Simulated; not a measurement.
# Se2CrK, r2SCAN: a self-consistent calculation at fixed positions

Program: an electronic-structure code (development build), plane waves with its own PAW datasets. The cell matches entry 4004049 of the Crystallography Open Database, at 0.993 times its volume per atom.

## Input

Lengths are in Å, energies in eV and positions fractional. Keys for the starting density, mixing and convergence are left out.

```yaml
crystal:
  lattice:
    - [0.0, 3.792845, 0.0]
    - [3.285013, -1.896422, 0.0]
    - [-1.093431, 1.896422, -7.375952]
  atoms:
    - { symbol: Se, position: [0.77273, 0.72715, 0.18169] }
    - { symbol: Se, position: [0.22727, 0.27285, 0.81831] }
    - { symbol: Cr, position: [0.5, 0.0, 0.0] }
    - { symbol: K, position: [0.0, 0.5, 0.5] }
kpoints:
  mp_grid: { grid: [6, 6, 3], shift: [0.5, 0.5, 0.0] }
magnetization:
  spin_polarized: false
scf:
  occupations: { method: fermi_dirac }
  lower_state_search: "off"
hamiltonian:
  pseudopotentials: { kind: paw }
  xc: r2scan
basis:
  ecutwfc: 500
```

## Result

- Free energy: -15883.5679 eV per cell, -3970.8920 eV per atom (its zero depends on the PAW datasets)
- Energy extrapolated to zero smearing: -15883.4537 eV per cell
- Valence electrons: 55
- k-points at the start of the run: 54
- Spin: not polarised

Electrons near each atom are the smooth valence density's integral over a sphere (radii in Å: Se 1.40, Cr 1.40, K 1.40). The spheres may overlap, only waves up to 11 Å⁻¹ are summed, and the values aren't ionic charges.

| Atom | Electrons |
|---|---|
| Se 1 | 15.12 |
| Se 2 | 15.12 |
| Cr 3 | 13.22 |
| K 4 | 7.88 |

Long-wave Fourier components of the smooth valence density, as its integral over the cell times exp(-iG·r), in electrons:

| h k l | d, Å | Re | Im |
|---|---|---|---|
| 0 0 1 | 7.376 | 17.4 | 0.00 |
| 0 0 2 | 3.688 | 0.17 | 0.00 |
| 0 1 0 | 3.249 | 1.13 | 0.00 |
| 1 -1 1 | 3.249 | -1.15 | 0.00 |
| 1 0 0 | 3.249 | -1.15 | 0.00 |
| 1 -1 0 | 3.149 | 6.74 | 0.00 |
| 1 0 1 | 3.149 | 6.74 | 0.00 |
| 0 1 -1 | 3.149 | -6.75 | 0.00 |
| 0 1 1 | 2.825 | 31.3 | 0.00 |
| 1 0 -1 | 2.824 | -31.3 | 0.00 |
| 1 -1 2 | 2.824 | -31.3 | 0.00 |
| 1 0 2 | 2.638 | 8.95 | 0.00 |
| 1 -1 -1 | 2.638 | 8.95 | 0.00 |
| 0 1 -2 | 2.638 | -8.94 | 0.00 |

This state isn't known to be the ground state.
